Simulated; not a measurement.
# SrAs2Cu4, r2SCAN: a self-consistent calculation at fixed positions

Program: an electronic-structure code (development build), plane waves with its own PAW datasets. The cell is strained, with displaced atoms. It was generated, and needn't be a real material.

## Input

Lengths are in Å, energies in eV and positions fractional. Keys for the starting density, mixing and convergence are left out.

```yaml
crystal:
  lattice:
    - [2.034285, 3.584581, 0.069592]
    - [-2.085197, 3.613975, 0.032189]
    - [0.086537, -2.290223, 7.712503]
  atoms:
    - { symbol: Sr, position: [0.028958, 0.979961, 0.989595] }
    - { symbol: As, position: [0.236333, 0.274757, 0.743798] }
    - { symbol: As, position: [0.712174, 0.771281, 0.262105] }
    - { symbol: Cu, position: [0.147252, 0.127824, 0.434029] }
    - { symbol: Cu, position: [0.827908, 0.846007, 0.576679] }
    - { symbol: Cu, position: [0.431538, 0.417186, 0.319145] }
    - { symbol: Cu, position: [0.571257, 0.540329, 0.67405] }
kpoints:
  mp_grid: { grid: [5, 5, 3], shift: [0.0, 0.5, 0.0] }
magnetization:
  spin_polarized: false
scf:
  occupations: { method: methfessel_paxton, width: 0.0284 }
  lower_state_search: "off"
hamiltonian:
  pseudopotentials: { kind: paw }
  xc: r2scan
basis:
  ecutwfc: 500
```

## Result

- Free energy: -39811.8088 eV per cell, -5687.4013 eV per atom (its zero depends on the PAW datasets)
- Energy extrapolated to zero smearing: -39811.8088 eV per cell
- Valence electrons: 116
- k-points at the start of the run: 38
- Spin: not polarised

Electrons near each atom are the smooth valence density's integral over a sphere (radii in Å: Sr 1.40, As 1.40, Cu 1.40). The spheres may overlap, only waves up to 11 Å⁻¹ are summed, and the values aren't ionic charges.

| Atom | Electrons |
|---|---|
| Sr 1 | 8.09 |
| As 2 | 14.41 |
| As 3 | 14.37 |
| Cu 4 | 18.75 |
| Cu 5 | 18.80 |
| Cu 6 | 18.83 |
| Cu 7 | 18.82 |

Long-wave Fourier components of the smooth valence density, as its integral over the cell times exp(-iG·r), in electrons:

| h k l | d, Å | Re | Im |
|---|---|---|---|
| 0 0 1 | 7.743 | -41.7 | 1.36 |
| 0 0 2 | 3.872 | -16.9 | -0.55 |
| 0 1 0 | 3.554 | -3.72 | -1.51 |
| 1 1 -1 | 3.540 | 0.16 | 0.52 |
| 1 0 0 | 3.527 | -7.78 | 0.27 |
| 1 1 0 | 3.465 | -5.30 | 0.38 |
| 0 1 -1 | 3.438 | -0.67 | 4.82 |
| 1 0 -1 | 3.369 | 4.19 | -6.30 |
| 1 0 1 | 3.071 | 0.48 | 1.27 |
| 0 1 1 | 3.056 | 0.14 | -3.42 |
| 1 1 -2 | 3.020 | 2.55 | -5.58 |
| 1 1 1 | 2.885 | 10.4 | 1.09 |
| 0 1 -2 | 2.847 | 8.43 | -0.45 |
| 1 0 -2 | 2.782 | 4.62 | -2.24 |

This state isn't known to be the ground state.
